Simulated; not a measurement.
# Al4C3, r2SCAN: a self-consistent calculation at fixed positions

Program: an electronic-structure code (development build), plane waves with its own PAW datasets. The cell matches entry 1540874 of the Crystallography Open Database, at 1.005 times its volume per atom.

## Input

Lengths are in Å, energies in eV and positions fractional. Keys for the starting density, mixing and convergence are left out.

```yaml
crystal:
  lattice:
    - [3.334319, 0.0, 0.0]
    - [-1.667159, 2.887606, 0.0]
    - [-1.667159, 0.962535, 8.339974]
  atoms:
    - { symbol: Al, position: [0.128, 0.872, 0.384] }
    - { symbol: Al, position: [0.872, 0.128, 0.616] }
    - { symbol: C, position: [0.217, 0.783, 0.651] }
    - { symbol: C, position: [0.783, 0.217, 0.349] }
    - { symbol: Al, position: [0.293, 0.707, 0.879] }
    - { symbol: Al, position: [0.707, 0.293, 0.121] }
    - { symbol: C, position: [0.0, 0.0, 0.0] }
kpoints:
  mp_grid: { grid: [6, 6, 2], shift: [0.0, 0.0, 0.0] }
magnetization:
  spin_polarized: false
scf:
  occupations: { method: cold, width: 0.0432 }
  lower_state_search: "off"
hamiltonian:
  pseudopotentials: { kind: paw }
  xc: r2scan
basis:
  ecutwfc: 500
```

## Result

- Free energy: -2918.1315 eV per cell, -416.8759 eV per atom (its zero depends on the PAW datasets)
- Energy extrapolated to zero smearing: -2918.1315 eV per cell
- Valence electrons: 24
- k-points at the start of the run: 26
- Spin: not polarised

Electrons near each atom are the smooth valence density's integral over a sphere (radii in Å: Al 1.40, C 1.06). The spheres may overlap, only waves up to 11 Å⁻¹ are summed, and the values aren't ionic charges.

| Atom | Electrons |
|---|---|
| Al 1 | 3.05 |
| Al 2 | 3.05 |
| C 3 | 4.19 |
| C 4 | 4.19 |
| Al 5 | 2.67 |
| Al 6 | 2.67 |
| C 7 | 3.90 |

Long-wave Fourier components of the smooth valence density, as its integral over the cell times exp(-iG·r), in electrons:

| h k l | d, Å | Re | Im |
|---|---|---|---|
| 0 0 1 | 8.340 | -0.84 | 0.00 |
| 0 0 2 | 4.170 | 1.40 | 0.00 |
| 1 0 0 | 2.869 | 3.80 | 0.00 |
| 1 -1 -1 | 2.869 | 3.80 | 0.00 |
| 0 1 0 | 2.869 | 3.80 | 0.00 |
| 1 0 -1 | 2.814 | -2.75 | 0.00 |
| 1 -1 0 | 2.814 | -2.75 | 0.00 |
| 0 1 1 | 2.814 | -2.75 | 0.00 |
| 0 0 3 | 2.780 | 7.03 | 0.00 |
| 1 -1 -2 | 2.622 | 4.90 | 0.00 |
| 1 0 1 | 2.622 | 4.90 | 0.00 |
| 0 1 -1 | 2.622 | 4.90 | 0.00 |
| 1 -1 1 | 2.501 | 4.99 | 0.00 |
| 0 1 2 | 2.501 | 4.99 | 0.00 |

This state isn't known to be the ground state.
